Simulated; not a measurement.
# Rh3RuCd2, PBE: a self-consistent calculation at fixed positions

Program: an electronic-structure code (development build), plane waves with its own PAW datasets. The cell is a crystal's, with a point defect. It was generated, and needn't be a real material.

## Input

Lengths are in Å, energies in eV and positions fractional. Keys for the starting density, mixing and convergence are left out.

```yaml
crystal:
  lattice:
    - [0.043368, 3.704873, 3.615982]
    - [3.698468, 0.022999, 3.636351]
    - [3.72194, 3.748715, -0.000474]
  atoms:
    - { symbol: Rh, position: [0.664906, 0.656056, 0.585698] }
    - { symbol: Rh, position: [0.16919, 0.594776, 0.664956] }
    - { symbol: Rh, position: [0.636478, 0.636445, 0.132222] }
    - { symbol: Ru, position: [0.637696, 0.120096, 0.636139] }
    - { symbol: Cd, position: [0.995056, 0.012416, 0.991522] }
    - { symbol: Cd, position: [0.243899, 0.279217, 0.236947] }
kpoints:
  mp_grid: { grid: [4, 4, 4], shift: [0.0, 0.0, 0.5] }
magnetization:
  spin_polarized: false
scf:
  occupations: { method: fermi_dirac }
  lower_state_search: "off"
hamiltonian:
  pseudopotentials: { kind: paw }
  xc: pbe
basis:
  ecutwfc: 420
```

## Result

- Free energy: -41595.1582 eV per cell, -6932.5264 eV per atom (its zero depends on the PAW datasets)
- Energy extrapolated to zero smearing: -41595.0433 eV per cell
- Valence electrons: 107
- k-points at the start of the run: 32
- Spin: not polarised

Electrons near each atom are the smooth valence density's integral over a sphere (radii in Å: Rh 1.40, Ru 1.40, Cd 1.40). The spheres may overlap, only waves up to 11 Å⁻¹ are summed, and the values aren't ionic charges.

| Atom | Electrons |
|---|---|
| Rh 1 | 16.41 |
| Rh 2 | 16.44 |
| Rh 3 | 16.40 |
| Ru 4 | 15.24 |
| Cd 5 | 18.75 |
| Cd 6 | 18.76 |

Long-wave Fourier components of the smooth valence density, as its integral over the cell times exp(-iG·r), in electrons:

| h k l | d, Å | Re | Im |
|---|---|---|---|
| 0 0 1 | 4.270 | 0.16 | 2.49 |
| 1 1 1 | 4.270 | -4.46 | 2.77 |
| 0 1 0 | 4.235 | -5.12 | 3.12 |
| 1 0 0 | 4.204 | -0.21 | 3.58 |
| 1 0 1 | 3.715 | 6.06 | -1.11 |
| 0 1 1 | 3.688 | 1.86 | 0.02 |
| 1 1 0 | 3.626 | -5.30 | 1.63 |
| 1 1 2 | 2.641 | 21.8 | -4.13 |
| 0 1 -1 | 2.602 | 22.8 | -5.36 |
| 1 -1 0 | 2.594 | 25.7 | 8.62 |
| 1 2 1 | 2.593 | 24.9 | -3.26 |
| 2 1 1 | 2.587 | 25.1 | 5.60 |
| 1 0 -1 | 2.579 | 21.7 | -4.75 |
| 1 0 2 | 2.247 | 16.7 | 26.8 |

This state isn't known to be the ground state.
